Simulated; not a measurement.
# GdPd2Al3, a composed functional: a self-consistent calculation at fixed positions

Program: an electronic-structure code (development build), plane waves with its own PAW datasets. The cell is strained, with displaced atoms. It was generated, and needn't be a real material.

## Input

Lengths are in Å, energies in eV and positions fractional. Keys for the starting density, mixing and convergence are left out.

```yaml
crystal:
  lattice:
    - [5.34467, -0.015547, 0.002763]
    - [-2.685799, 4.686773, 0.021005]
    - [0.002149, 0.020105, 4.144532]
  atoms:
    - { symbol: Gd, position: [0.027251, 0.043628, 0.013945] }
    - { symbol: Pd, position: [0.310375, 0.666284, 0.02639] }
    - { symbol: Pd, position: [0.62515, 0.268666, 0.056181] }
    - { symbol: Al, position: [0.501094, 0.959749, 0.585579] }
    - { symbol: Al, position: [0.473655, 0.455794, 0.45659] }
    - { symbol: Al, position: [0.006509, 0.503344, 0.518087] }
kpoints:
  mp_grid: { grid: [4, 4, 4], shift: [0.5, 0.0, 0.0] }
magnetization:
  spin_polarized: false
scf:
  occupations: { method: fermi_dirac }
  lower_state_search: "off"
hamiltonian:
  pseudopotentials: { kind: paw }
  xc:
    exchange: { pbe: { weight: 1.0, kappa: 1.167, mu: 0.1664 } }
    correlation: { pbe: { weight: 1.0, beta: 0.0433 } }
basis:
  ecutwfc: 420
```

## Result

- Free energy: -24772.4728 eV per cell, -4128.7455 eV per atom (its zero depends on the PAW datasets)
- Energy extrapolated to zero smearing: -24772.0272 eV per cell
- Valence electrons: 63
- k-points at the start of the run: 32
- Spin: not polarised

Electrons near each atom are the smooth valence density's integral over a sphere (radii in Å: Gd 1.40, Pd 1.40, Al 1.40). The spheres may overlap, only waves up to 11 Å⁻¹ are summed, and the values aren't ionic charges.

| Atom | Electrons |
|---|---|
| Gd 1 | 15.92 |
| Pd 2 | 17.66 |
| Pd 3 | 17.62 |
| Al 4 | 2.57 |
| Al 5 | 2.46 |
| Al 6 | 2.37 |

Long-wave Fourier components of the smooth valence density, as its integral over the cell times exp(-iG·r), in electrons:

| h k l | d, Å | Re | Im |
|---|---|---|---|
| 0 1 0 | 4.679 | 2.68 | -5.72 |
| 1 -1 0 | 4.653 | -6.06 | 1.74 |
| 1 0 0 | 4.629 | -3.81 | -6.01 |
| 0 0 1 | 4.144 | 36.9 | -7.97 |
| 0 1 1 | 3.117 | 0.96 | -2.86 |
| 1 -1 -1 | 3.101 | -1.27 | -0.80 |
| 1 0 1 | 3.097 | -0.31 | -2.08 |
| 1 -1 1 | 3.089 | -4.72 | 3.77 |
| 0 1 -1 | 3.088 | 6.58 | -4.80 |
| 1 0 -1 | 3.079 | -2.13 | -7.36 |
| 1 -2 0 | 2.701 | 28.2 | -0.30 |
| 1 1 0 | 2.687 | 27.0 | 4.08 |
| 2 -1 0 | 2.672 | 29.7 | 3.53 |
| 0 2 0 | 2.339 | -6.33 | -10.0 |

This state isn't known to be the ground state.
